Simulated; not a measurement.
# La3SnO, a composed functional: a self-consistent calculation at fixed positions

Program: an electronic-structure code (development build), plane waves with its own PAW datasets. The cell is a known structure type with other elements put in, then strained and with its atoms displaced. It was generated, and needn't be a real material.

## Input

Lengths are in Å, energies in eV and positions fractional. Keys for the starting density, mixing and convergence are left out.

```yaml
crystal:
  lattice:
    - [5.106722, -0.111922, 0.151144]
    - [-0.111922, 5.016617, 0.048071]
    - [0.151144, 0.048071, 5.314855]
  atoms:
    - { symbol: La, position: [0.476646, 0.974238, 0.008175] }
    - { symbol: La, position: [0.970082, 0.525803, 0.005171] }
    - { symbol: La, position: [0.947959, 0.993088, 0.439532] }
    - { symbol: Sn, position: [0.446594, 0.525132, 0.542116] }
    - { symbol: O, position: [0.014644, 0.014824, 0.960305] }
kpoints:
  mp_grid: { grid: [4, 4, 4], shift: [0.5, 0.0, 0.5] }
magnetization:
  spin_polarized: false
scf:
  occupations: { method: gaussian, width: 0.0164 }
  lower_state_search: "off"
hamiltonian:
  pseudopotentials: { kind: paw }
  xc: { exchange: r2scan, correlation: pbesol }
basis:
  ecutwfc: 500
```

## Result

- Free energy: -25447.1137 eV per cell, -5089.4227 eV per atom (its zero depends on the PAW datasets)
- Energy extrapolated to zero smearing: -25447.1133 eV per cell
- Valence electrons: 53
- k-points at the start of the run: 32
- Spin: not polarised

Electrons near each atom are the smooth valence density's integral over a sphere (radii in Å: La 1.40, Sn 1.40, O 0.95). The spheres may overlap, only waves up to 11 Å⁻¹ are summed, and the values aren't ionic charges.

| Atom | Electrons |
|---|---|
| La 1 | 8.31 |
| La 2 | 8.30 |
| La 3 | 8.27 |
| Sn 4 | 12.26 |
| O 5 | 5.70 |

Long-wave Fourier components of the smooth valence density, as its integral over the cell times exp(-iG·r), in electrons:

| h k l | d, Å | Re | Im |
|---|---|---|---|
| 0 0 1 | 5.307 | 2.27 | 0.91 |
| 1 0 0 | 5.096 | 1.56 | -1.61 |
| 0 1 0 | 5.012 | 1.49 | 4.03 |
| 1 0 1 | 3.789 | 10.6 | -1.81 |
| 0 1 1 | 3.682 | 8.95 | -3.74 |
| 1 -1 0 | 3.657 | 8.21 | 4.26 |
| 0 1 -1 | 3.607 | 9.07 | 2.87 |
| 1 0 -1 | 3.573 | 7.24 | 4.05 |
| 1 1 0 | 3.496 | 8.80 | 0.89 |
| 1 -1 1 | 3.050 | -14.8 | -4.26 |
| 1 1 1 | 2.995 | -14.2 | -2.71 |
| 1 -1 -1 | 2.974 | -12.9 | -7.89 |
| 1 1 -1 | 2.849 | -13.5 | -6.54 |
| 0 0 2 | 2.654 | 18.5 | -0.05 |

This state isn't known to be the ground state.
